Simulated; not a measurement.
# Sb2C2I2, r2SCAN: a self-consistent calculation at fixed positions

Program: an electronic-structure code (development build), plane waves with its own PAW datasets. The cell is a known structure type with other elements put in, at an estimated volume. It was generated, and needn't be a real material.

## Input

Lengths are in Å, energies in eV and positions fractional. Keys for the starting density, mixing and convergence are left out.

```yaml
crystal:
  lattice:
    - [6.824395, 0.0, 0.0]
    - [0.368824, 5.377569, 3.544214]
    - [-1.062117, -0.915677, 3.544214]
  atoms:
    - { symbol: Sb, position: [0.75337, 0.51507, 0.61913] }
    - { symbol: Sb, position: [0.24663, 0.48493, 0.38087] }
    - { symbol: C, position: [0.09445, 0.25352, 0.92048] }
    - { symbol: C, position: [0.90555, 0.74648, 0.07952] }
    - { symbol: I, position: [0.63647, 0.20036, 0.21804] }
    - { symbol: I, position: [0.36353, 0.79964, 0.78196] }
kpoints:
  mp_grid: { grid: [3, 3, 5], shift: [0.5, 0.5, 0.0] }
magnetization:
  spin_polarized: false
scf:
  occupations: { method: fermi_dirac }
  lower_state_search: "off"
hamiltonian:
  pseudopotentials: { kind: paw }
  xc: r2scan
basis:
  ecutwfc: 500
```

## Result

- Free energy: -28546.3762 eV per cell, -4757.7294 eV per atom (its zero depends on the PAW datasets)
- Energy extrapolated to zero smearing: -28546.2780 eV per cell
- Valence electrons: 72
- k-points at the start of the run: 23
- Spin: not polarised

Electrons near each atom are the smooth valence density's integral over a sphere (radii in Å: Sb 1.40, C 1.06, I 1.40). The spheres may overlap, only waves up to 11 Å⁻¹ are summed, and the values aren't ionic charges.

| Atom | Electrons |
|---|---|
| Sb 1 | 12.91 |
| Sb 2 | 12.91 |
| C 3 | 3.10 |
| C 4 | 3.10 |
| I 5 | 15.10 |
| I 6 | 15.10 |

Long-wave Fourier components of the smooth valence density, as its integral over the cell times exp(-iG·r), in electrons:

| h k l | d, Å | Re | Im |
|---|---|---|---|
| 1 0 0 | 6.478 | -13.0 | 0.00 |
| 0 1 0 | 6.093 | -16.5 | 0.00 |
| 1 1 0 | 4.818 | 7.67 | 0.00 |
| 1 -1 0 | 4.136 | -18.2 | 0.00 |
| 1 0 -1 | 3.545 | -4.36 | 0.00 |
| 0 1 1 | 3.544 | -4.36 | 0.00 |
| 0 0 1 | 3.463 | -5.28 | 0.00 |
| 1 -1 -1 | 3.460 | -5.27 | 0.00 |
| 2 0 0 | 3.239 | -19.9 | 0.00 |
| 2 1 0 | 3.059 | -6.75 | 0.00 |
| 0 2 0 | 3.047 | -3.60 | 0.00 |
| 1 2 0 | 2.934 | 19.5 | 0.00 |
| 1 1 1 | 2.847 | 30.4 | 0.00 |
| 2 0 -1 | 2.846 | 30.4 | 0.00 |

This state isn't known to be the ground state.
